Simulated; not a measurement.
# NaPrO2, PBE with spin-orbit coupling: a self-consistent calculation at fixed positions

Program: an electronic-structure code (development build), plane waves with its own PAW datasets. The cell is a known structure type with other elements put in, at an estimated volume. It was generated, and needn't be a real material.

## Input

Lengths are in Å, energies in eV and positions fractional. Keys for the starting density, mixing and convergence are left out.

```yaml
crystal:
  lattice:
    - [3.340099, 0.0, 0.0]
    - [-1.670049, 2.892614, 0.0]
    - [0.0, -1.928406, 5.721559]
  atoms:
    - { symbol: Na, position: [0.5, 0.0, 0.5] }
    - { symbol: Pr, position: [0.0, 0.0, 0.0], spin: 2, spin_axis: [0.0, -0.31939, 0.94762] }
    - { symbol: O, position: [0.262, 0.524, 0.786] }
    - { symbol: O, position: [0.738, 0.476, 0.214] }
kpoints:
  mp_grid: { grid: [6, 7, 3], shift: [0.0, 0.5, 0.0] }
magnetization:
  noncollinear: true
  spin_orbit: true
scf:
  occupations: { method: fermi_dirac, width: 0.0133 }
hamiltonian:
  pseudopotentials: { kind: paw_fr }
  xc: pbe
basis:
  ecutwfc: 420
```

## Result

- Free energy: -9567.4216 eV per cell, -2391.8554 eV per atom (its zero depends on the PAW datasets)
- Energy extrapolated to zero smearing: -9567.4212 eV per cell
- Valence electrons: 34
- k-points at the start of the run: 64
- Spin: spinor wavefunctions
- Total spin moment of the cell: about (0.9, 1.5, 0.8) μB

Electrons near each atom are the smooth valence density's integral over a sphere (radii in Å: Na 1.40, Pr 1.40, O 0.95). The spheres may overlap, only waves up to 11 Å⁻¹ are summed, and the values aren't ionic charges. The spin moments are the program's own, under a smooth weight round each atom that overlaps its neighbours', so an atom can show some of a neighbour's spin and they needn't add up to the total.

| Atom | Electrons | Spin moment (x, y, z), μB |
|---|---|---|
| Na 1 | 8.35 | 0.00, 0.00, 0.00 |
| Pr 2 | 10.84 | 0.82, 1.30, 0.73 |
| O 3 | 5.71 | 0.02, 0.04, 0.02 |
| O 4 | 5.71 | 0.02, 0.04, 0.02 |

Long-wave Fourier components of the smooth valence density, as the integral over the cell of the density times exp(-iG·r), in electrons:

| h k l | d, Å | Re | Im |
|---|---|---|---|
| 0 0 1 | 5.722 | 4.52 | 0.00 |
| 0 0 2 | 2.861 | 3.92 | 0.00 |
| 0 1 -1 | 2.852 | -1.93 | 0.00 |
| 1 0 0 | 2.852 | -1.93 | 0.00 |
| 1 -1 0 | 2.852 | -1.93 | 0.00 |
| 0 1 0 | 2.741 | 2.92 | 0.00 |
| 1 0 -1 | 2.741 | 2.92 | 0.00 |
| 1 -1 1 | 2.741 | 2.92 | 0.00 |
| 0 1 -2 | 2.399 | 17.2 | 0.00 |
| 1 0 1 | 2.399 | 17.2 | 0.00 |
| 1 -1 -1 | 2.399 | 17.2 | 0.00 |
| 0 1 1 | 2.212 | -5.03 | 0.00 |
| 1 0 -2 | 2.212 | -5.03 | 0.00 |
| 1 -1 2 | 2.212 | -5.03 | 0.00 |

This state isn't known to be the ground state. An open f shell has many self-consistent states, and a run often ends in a higher one.
